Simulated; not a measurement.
# Bi2CaH4, a composed functional: a self-consistent calculation at fixed positions

Program: an electronic-structure code (development build), plane waves with its own PAW datasets. The cell is a known structure type with other elements put in, at an estimated volume. It was generated, and needn't be a real material.

## Input

Lengths are in Å, energies in eV and positions fractional. Keys for the starting density, mixing and convergence are left out.

```yaml
crystal:
  lattice:
    - [0.0, 4.28578, 0.0]
    - [4.28578, 0.0, 0.0]
    - [2.14289, 2.14289, -7.066735]
  atoms:
    - { symbol: Bi, position: [0.35, 0.35, 0.3] }
    - { symbol: Bi, position: [0.65, 0.65, 0.7] }
    - { symbol: Ca, position: [0.0, 0.0, 0.0] }
    - { symbol: H, position: [0.15, 0.15, 0.7] }
    - { symbol: H, position: [0.85, 0.85, 0.3] }
    - { symbol: H, position: [0.0, 0.5, 0.0] }
    - { symbol: H, position: [0.5, 0.0, 0.0] }
kpoints:
  mp_grid: { grid: [3, 3, 2], shift: [0, 0, 0] }
magnetization:
  spin_polarized: false
scf:
  occupations: { method: fermi_dirac, width: 0.0631 }
hamiltonian:
  pseudopotentials: { kind: paw }
  xc: { exchange: pbesol, correlation: pbesol, exx: { coeff: 0.16 } }
basis:
  ecutwfc: 420
```

## Result

The hybrid ran on the mesh above. Its free energy and density were then corrected to a 5×5×3 mesh, by adding the change that a PBEsol run showed between the two meshes.

- Free energy: -26397.1881 eV per cell, -3771.0269 eV per atom (its zero depends on the PAW datasets)
- Valence electrons: 44
- k-points at the start of the run: 8
- Spin: not polarised

Electrons near each atom are the smooth valence density's integral over a sphere (radii in Å: Bi 1.40, Ca 1.40, H 0.66). The spheres may overlap, only waves up to 11 Å⁻¹ are summed, and the values aren't ionic charges.

| Atom | Electrons |
|---|---|
| Bi 1 | 12.52 |
| Bi 2 | 12.52 |
| Ca 3 | 8.59 |
| H 4 | 0.53 |
| H 5 | 0.53 |
| H 6 | 0.59 |
| H 7 | 0.59 |

Long-wave Fourier components of the smooth valence density, as its integral over the cell times exp(-iG·r), in electrons:

| h k l | d, Å | Re | Im |
|---|---|---|---|
| 0 0 1 | 7.067 | 1.99 | 0.00 |
| 0 1 0 | 4.101 | -4.02 | 0.00 |
| 0 1 1 | 4.101 | -4.01 | 0.00 |
| 1 0 0 | 4.101 | -4.02 | 0.00 |
| 1 0 1 | 4.101 | -4.01 | 0.00 |
| 0 0 2 | 3.533 | -8.08 | 0.00 |
| 0 1 2 | 3.170 | 20.2 | 0.00 |
| 0 1 -1 | 3.170 | 20.2 | 0.00 |
| 1 0 2 | 3.170 | 20.2 | 0.00 |
| 1 0 -1 | 3.170 | 20.2 | 0.00 |
| 1 1 1 | 3.030 | 21.3 | 0.00 |
| 1 -1 0 | 3.030 | 21.3 | 0.00 |
| 1 1 0 | 2.785 | -0.93 | 0.00 |
| 1 1 2 | 2.785 | -0.92 | 0.00 |

This state isn't known to be the ground state.
